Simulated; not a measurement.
# LiCs2F5Ga, r2SCAN: a self-consistent calculation at fixed positions

Program: an electronic-structure code (development build), plane waves with its own PAW datasets. The cell is a crystal's, with a point defect. It was generated, and needn't be a real material.

## Input

Lengths are in Å, energies in eV and positions fractional. Keys for the starting density, mixing and convergence are left out.

```yaml
crystal:
  lattice:
    - [3.019226, 5.451704, -0.087773]
    - [-3.100007, 5.498343, -0.038771]
    - [-0.039882, -0.059463, 4.96943]
  atoms:
    - { symbol: Li, position: [0.012002, 0.975085, 0.525746] }
    - { symbol: Cs, position: [0.342443, 0.332538, 0.262022] }
    - { symbol: Cs, position: [0.679898, 0.669163, 0.728719] }
    - { symbol: F, position: [0.158547, 0.114358, 0.75171] }
    - { symbol: F, position: [0.714274, 0.151136, 0.754974] }
    - { symbol: F, position: [0.122776, 0.748681, 0.744425] }
    - { symbol: F, position: [0.88947, 0.82756, 0.280053] }
    - { symbol: F, position: [0.884943, 0.262753, 0.227463] }
    - { symbol: Ga, position: [0.005702, 0.977502, 0.97935] }
kpoints:
  mp_grid: { grid: [4, 4, 4], shift: [0.5, 0.0, 0.5] }
magnetization:
  spin_polarized: false
scf:
  occupations: { method: fermi_dirac, width: 0.0165 }
  lower_state_search: "off"
hamiltonian:
  pseudopotentials: { kind: paw }
  xc: r2scan
total_charge: -2
basis:
  ecutwfc: 500
```

## Result

- Free energy: -19407.9968 eV per cell, -2156.4441 eV per atom (its zero depends on the PAW datasets)
- Energy extrapolated to zero smearing: -19407.9956 eV per cell
- Valence electrons: 71
- k-points at the start of the run: 32
- Spin: not polarised

Electrons near each atom are the smooth valence density's integral over a sphere (radii in Å: Li 1.40, Cs 1.40, F 0.96, Ga 1.40). The spheres may overlap, only waves up to 11 Å⁻¹ are summed, and the values aren't ionic charges.

| Atom | Electrons |
|---|---|
| Li 1 | 4.97 |
| Cs 2 | 6.79 |
| Cs 3 | 6.80 |
| F 4 | 6.79 |
| F 5 | 6.79 |
| F 6 | 6.92 |
| F 7 | 6.77 |
| F 8 | 6.77 |
| Ga 9 | 13.51 |

Long-wave Fourier components of the smooth valence density, as its integral over the cell times exp(-iG·r), in electrons:

| h k l | d, Å | Re | Im |
|---|---|---|---|
| 1 1 0 | 5.473 | 17.9 | 5.97 |
| 0 1 0 | 5.376 | 18.9 | -1.58 |
| 1 0 0 | 5.306 | 24.4 | 4.48 |
| 0 0 1 | 4.968 | 7.22 | 7.98 |
| 1 1 -1 | 3.723 | 4.06 | -6.72 |
| 1 0 -1 | 3.674 | 4.00 | 0.18 |
| 0 1 1 | 3.653 | 2.72 | 5.87 |
| 0 1 -1 | 3.644 | 12.7 | -8.47 |
| 1 1 1 | 3.636 | 13.7 | 4.90 |
| 1 0 1 | 3.581 | 11.7 | -1.06 |
| 1 2 0 | 3.155 | 4.48 | 0.41 |
| 2 1 0 | 3.113 | 13.9 | 2.51 |
| 1 -1 0 | 3.059 | 14.3 | -4.16 |
| 2 2 0 | 2.737 | -4.24 | 7.10 |

This state isn't known to be the ground state.
